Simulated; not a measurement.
# Gd2Cu2Ga6, r2SCAN: a self-consistent calculation at fixed positions

Program: an electronic-structure code (development build), plane waves with its own PAW datasets. The cell matches entry 4344617 of the Crystallography Open Database, at 0.990 times its volume per atom.

## Input

Lengths are in Å, energies in eV and positions fractional. Keys for the starting density, mixing and convergence are left out.

```yaml
crystal:
  lattice:
    - [0.0, 4.10583534, 0.0]
    - [2.05291767, -2.05291767, 5.24951831]
    - [-4.10583534, 0.0, 10.49903662]
  atoms:
    - { symbol: Gd, position: [0.058045, 0.11609, 0.058045] }
    - { symbol: Gd, position: [0.558045, 0.11609, 0.558045] }
    - { symbol: Cu, position: [0.25705, 0.5141, 0.25705] }
    - { symbol: Cu, position: [0.75705, 0.5141, 0.75705] }
    - { symbol: Ga, position: [0.183135, 0.36627, 0.683135] }
    - { symbol: Ga, position: [0.683135, 0.36627, 0.183135] }
    - { symbol: Ga, position: [0.433135, 0.86627, 0.933135] }
    - { symbol: Ga, position: [0.933135, 0.86627, 0.433135] }
    - { symbol: Ga, position: [0.36795, 0.7359, 0.36795] }
    - { symbol: Ga, position: [0.86795, 0.7359, 0.86795] }
kpoints:
  mp_grid: { grid: [5, 5, 3], shift: [0.0, 0.0, 0.0] }
magnetization:
  spin_polarized: true
scf:
  occupations: { method: gaussian, width: 0.2387 }
hamiltonian:
  pseudopotentials: { kind: paw }
  xc: r2scan
basis:
  ecutwfc: 500
```

## Result

- Free energy: -54701.3596 eV per cell, -5470.1360 eV per atom (its zero depends on the PAW datasets)
- Energy extrapolated to zero smearing: -54701.3282 eV per cell
- Valence electrons: 152
- k-points at the start of the run: 24
- Spin: collinear
- Total spin moment of the cell: about 14.2 μB

Electrons near each atom are the smooth valence density's integral over a sphere (radii in Å: Gd 1.40, Cu 1.40, Ga 1.40). The spheres may overlap, only waves up to 11 Å⁻¹ are summed, and the values aren't ionic charges. The spin moments are the program's own, from other spheres that don't overlap.

| Atom | Electrons | Spin moment, μB |
|---|---|---|
| Gd 1 | 15.73 | 7.09 |
| Gd 2 | 15.73 | 7.09 |
| Cu 3 | 18.80 | -0.01 |
| Cu 4 | 18.80 | -0.01 |
| Ga 5 | 12.24 | -0.02 |
| Ga 6 | 12.24 | -0.02 |
| Ga 7 | 12.23 | -0.02 |
| Ga 8 | 12.23 | -0.02 |
| Ga 9 | 12.49 | -0.02 |
| Ga 10 | 12.49 | -0.02 |

Long-wave Fourier components of the smooth valence density, as its integral over the cell times exp(-iG·r), in electrons:

| h k l | d, Å | Re | Im |
|---|---|---|---|
| 0 1 2 | 5.250 | 10.1 | 5.97 |
| 0 0 2 | 3.824 | -15.3 | 6.79 |
| 0 1 0 | 3.824 | -15.3 | 6.78 |
| 1 0 1 | 3.824 | -15.3 | 6.77 |
| 1 -1 -1 | 3.824 | -15.3 | -6.77 |
| 1 0 -1 | 2.903 | 30.8 | 0.00 |
| 1 -1 1 | 2.903 | 30.8 | 0.00 |
| 0 1 4 | 2.663 | -32.8 | -24.3 |
| 0 2 2 | 2.663 | -32.8 | -24.3 |
| 1 1 3 | 2.663 | -32.8 | -24.3 |
| 1 -2 -3 | 2.663 | -32.8 | 24.3 |
| 0 2 4 | 2.625 | -9.16 | -15.0 |
| 1 0 3 | 2.541 | 15.6 | -57.9 |
| 1 1 1 | 2.541 | 15.6 | -57.9 |

This state isn't known to be the ground state.
